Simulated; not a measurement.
# MoBr6, PBE: a self-consistent calculation at fixed positions

Program: an electronic-structure code (development build), plane waves with its own PAW datasets. The system is an isolated atom, molecule or cluster in a periodic box.

## Input

Lengths are in Å, energies in eV and positions fractional. Keys for the starting density, mixing and convergence are left out.

```yaml
crystal:
  lattice:
    - [13.38581, 0.0, 0.0]
    - [0.0, 13.38581, 0.0]
    - [0.0, 0.0, 13.38581]
  atoms:
    - { symbol: Mo, position: [0.5, 0.5, 0.5], spin: 2 }
    - { symbol: Br, position: [0.70128522, 0.5, 0.5] }
    - { symbol: Br, position: [0.5, 0.70128522, 0.5] }
    - { symbol: Br, position: [0.29871478, 0.5, 0.5] }
    - { symbol: Br, position: [0.5, 0.29871478, 0.5] }
    - { symbol: Br, position: [0.5, 0.5, 0.70128522] }
    - { symbol: Br, position: [0.5, 0.5, 0.29871478] }
kpoints:
  mp_grid: { grid: [1, 1, 1], shift: [0.0, 0.0, 0.0] }
magnetization:
  spin_polarized: true
scf:
  occupations: { method: fermi_dirac }
hamiltonian:
  pseudopotentials: { kind: paw }
  xc: pbe
basis:
  ecutwfc: 420
```

## Result

- Free energy: -21656.3448 eV per cell, -3093.7635 eV per atom (its zero depends on the PAW datasets)
- Energy extrapolated to zero smearing: -21656.2824 eV per cell
- Valence electrons: 56
- k-points at the start of the run: 1
- Spin: collinear, with every site's spin moment under 0.01 μB

Electrons near each atom are the smooth valence density's integral over a sphere (radii in Å: Mo 1.40, Br 1.40). The spheres may overlap, only waves up to 11 Å⁻¹ are summed, and the values aren't ionic charges.

| Atom | Electrons |
|---|---|
| Mo 1 | 11.95 |
| Br 2 | 5.91 |
| Br 3 | 5.91 |
| Br 4 | 5.91 |
| Br 5 | 5.91 |
| Br 6 | 5.91 |
| Br 7 | 5.91 |

Long-wave Fourier components of the smooth valence density, as its integral over the cell times exp(-iG·r), in electrons:

| h k l | d, Å | Re | Im |
|---|---|---|---|
| 0 0 1 | 13.386 | -44.2 | 0.00 |
| 0 1 0 | 13.386 | -44.2 | 0.00 |
| 1 0 0 | 13.386 | -44.2 | 0.00 |
| 0 1 1 | 9.465 | 33.4 | 0.00 |
| 0 1 -1 | 9.465 | 33.4 | 0.00 |
| 1 0 1 | 9.465 | 33.4 | 0.00 |
| 1 0 -1 | 9.465 | 33.4 | 0.00 |
| 1 1 0 | 9.465 | 33.4 | 0.00 |
| 1 -1 0 | 9.465 | 33.4 | 0.00 |
| 1 1 1 | 7.728 | -23.5 | 0.00 |
| 1 1 -1 | 7.728 | -23.5 | 0.00 |
| 1 -1 1 | 7.728 | -23.5 | 0.00 |
| 1 -1 -1 | 7.728 | -23.5 | 0.00 |
| 0 0 2 | 6.693 | 25.6 | 0.00 |

This state isn't known to be the ground state.
